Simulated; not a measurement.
# BeTe, PBE: a self-consistent calculation at fixed positions

Program: an electronic-structure code (development build), plane waves with its own PAW datasets. The cell is strained, with displaced atoms. It was generated, and needn't be a real material.

## Input

Lengths are in Å, energies in eV and positions fractional. Keys for the starting density, mixing and convergence are left out.

```yaml
crystal:
  lattice:
    - [-0.045085, 2.827637, 2.789195]
    - [2.791378, -0.000924, 2.745034]
    - [2.751713, 2.743811, 0.038741]
  atoms:
    - { symbol: Be, position: [0.997366, 0.986572, 0.000828] }
    - { symbol: Te, position: [0.261911, 0.226265, 0.245418] }
kpoints:
  mp_grid: { grid: [6, 6, 6], shift: [0.5, 0.5, 0.5] }
magnetization:
  spin_polarized: false
scf:
  occupations: { method: fermi_dirac }
  lower_state_search: "off"
hamiltonian:
  pseudopotentials: { kind: paw }
  xc: pbe
basis:
  ecutwfc: 420
```

## Result

- Free energy: -7073.3960 eV per cell, -3536.6980 eV per atom (its zero depends on the PAW datasets)
- Energy extrapolated to zero smearing: -7073.3960 eV per cell
- Valence electrons: 18
- k-points at the start of the run: 108
- Spin: not polarised

Electrons near each atom are the smooth valence density's integral over a sphere (radii in Å: Be 1.31, Te 1.40). The spheres may overlap, only waves up to 11 Å⁻¹ are summed, and the values aren't ionic charges.

| Atom | Electrons |
|---|---|
| Be 1 | 2.03 |
| Te 2 | 14.33 |

Long-wave Fourier components of the smooth valence density, as its integral over the cell times exp(-iG·r), in electrons:

| h k l | d, Å | Re | Im |
|---|---|---|---|
| 1 0 0 | 3.271 | -0.04 | -10.1 |
| 1 1 1 | 3.203 | -0.35 | 9.96 |
| 0 1 0 | 3.202 | 2.15 | -9.78 |
| 0 0 1 | 3.143 | 0.93 | -9.79 |
| 0 1 1 | 2.793 | -8.24 | -1.52 |
| 1 0 1 | 2.784 | -8.34 | 0.41 |
| 1 1 0 | 2.747 | -8.23 | -0.61 |
| 1 -1 0 | 2.002 | 5.87 | -1.33 |
| 2 1 1 | 1.985 | 5.94 | 0.16 |
| 1 0 -1 | 1.960 | 5.79 | -0.61 |
| 1 2 1 | 1.957 | 5.64 | 1.45 |
| 1 1 2 | 1.943 | 5.70 | 0.76 |
| 0 1 -1 | 1.927 | 5.64 | 0.67 |
| 2 0 1 | 1.706 | 0.48 | 4.66 |

This state isn't known to be the ground state.
